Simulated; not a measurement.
# HoPt3, a composed functional: a self-consistent calculation at fixed positions

Program: an electronic-structure code (development build), plane waves with its own PAW datasets. The cell matches entry 2310228 of the Crystallography Open Database, at 1.037 times its volume per atom.

## Input

Lengths are in Å, energies in eV and positions fractional. Keys for the starting density, mixing and convergence are left out.

```yaml
crystal:
  lattice:
    - [4.10799943, 0.0, 0.0]
    - [0.0, 4.10799943, 0.0]
    - [0.0, 0.0, 4.10799943]
  atoms:
    - { symbol: Ho, position: [0.0, 0.0, 0.0], spin: 4.0 }
    - { symbol: Pt, position: [0.0, 0.5, 0.5] }
    - { symbol: Pt, position: [0.5, 0.0, 0.5] }
    - { symbol: Pt, position: [0.5, 0.5, 0.0] }
kpoints:
  mp_grid: { grid: [3, 3, 3], shift: [0, 0, 0] }
magnetization:
  spin_polarized: true
scf:
  occupations: { method: gaussian, width: 0.092 }
hamiltonian:
  pseudopotentials: { kind: paw }
  xc: { exchange: pbesol, correlation: pbesol, exx: { coeff: 0.101 } }
basis:
  ecutwfc: 420
```

## Result

The hybrid ran on the mesh above. Its free energy and density were then corrected to a 5×5×5 mesh, by adding the change that a PBEsol run showed between the two meshes.

- Free energy: -48421.2494 eV per cell, -12105.3124 eV per atom (its zero depends on the PAW datasets)
- Valence electrons: 75
- Spin: collinear
- Total spin moment of the cell: about 4.2 μB

Electrons near each atom are the smooth valence density's integral over a sphere (radii in Å: Ho 1.40, Pt 1.40). The spheres may overlap, only waves up to 11 Å⁻¹ are summed, and the values aren't ionic charges. The spin moments are the program's own, from other spheres that don't overlap.

| Atom | Electrons | Spin moment, μB |
|---|---|---|
| Ho 1 | 19.01 | 4.02 |
| Pt 2 | 16.99 | 0.02 |
| Pt 3 | 16.99 | 0.02 |
| Pt 4 | 16.99 | 0.02 |

Long-wave Fourier components of the smooth valence density, as its integral over the cell times exp(-iG·r), in electrons:

| h k l | d, Å | Re | Im |
|---|---|---|---|
| 0 0 1 | 4.108 | 2.47 | 0.00 |
| 0 1 0 | 4.108 | 2.47 | 0.00 |
| 1 0 0 | 4.108 | 2.47 | 0.00 |
| 0 1 1 | 2.905 | 2.57 | 0.00 |
| 0 1 -1 | 2.905 | 2.57 | 0.00 |
| 1 0 1 | 2.905 | 2.57 | 0.00 |
| 1 0 -1 | 2.905 | 2.57 | 0.00 |
| 1 1 0 | 2.905 | 2.57 | 0.00 |
| 1 -1 0 | 2.905 | 2.57 | 0.00 |
| 1 1 1 | 2.372 | 35.9 | 0.00 |
| 1 1 -1 | 2.372 | 35.9 | 0.00 |
| 1 -1 1 | 2.372 | 35.9 | 0.00 |
| 1 -1 -1 | 2.372 | 35.9 | 0.00 |
| 0 0 2 | 2.054 | 29.5 | 0.00 |

This state isn't known to be the ground state. An open f shell has many self-consistent states, and a run often ends in a higher one.
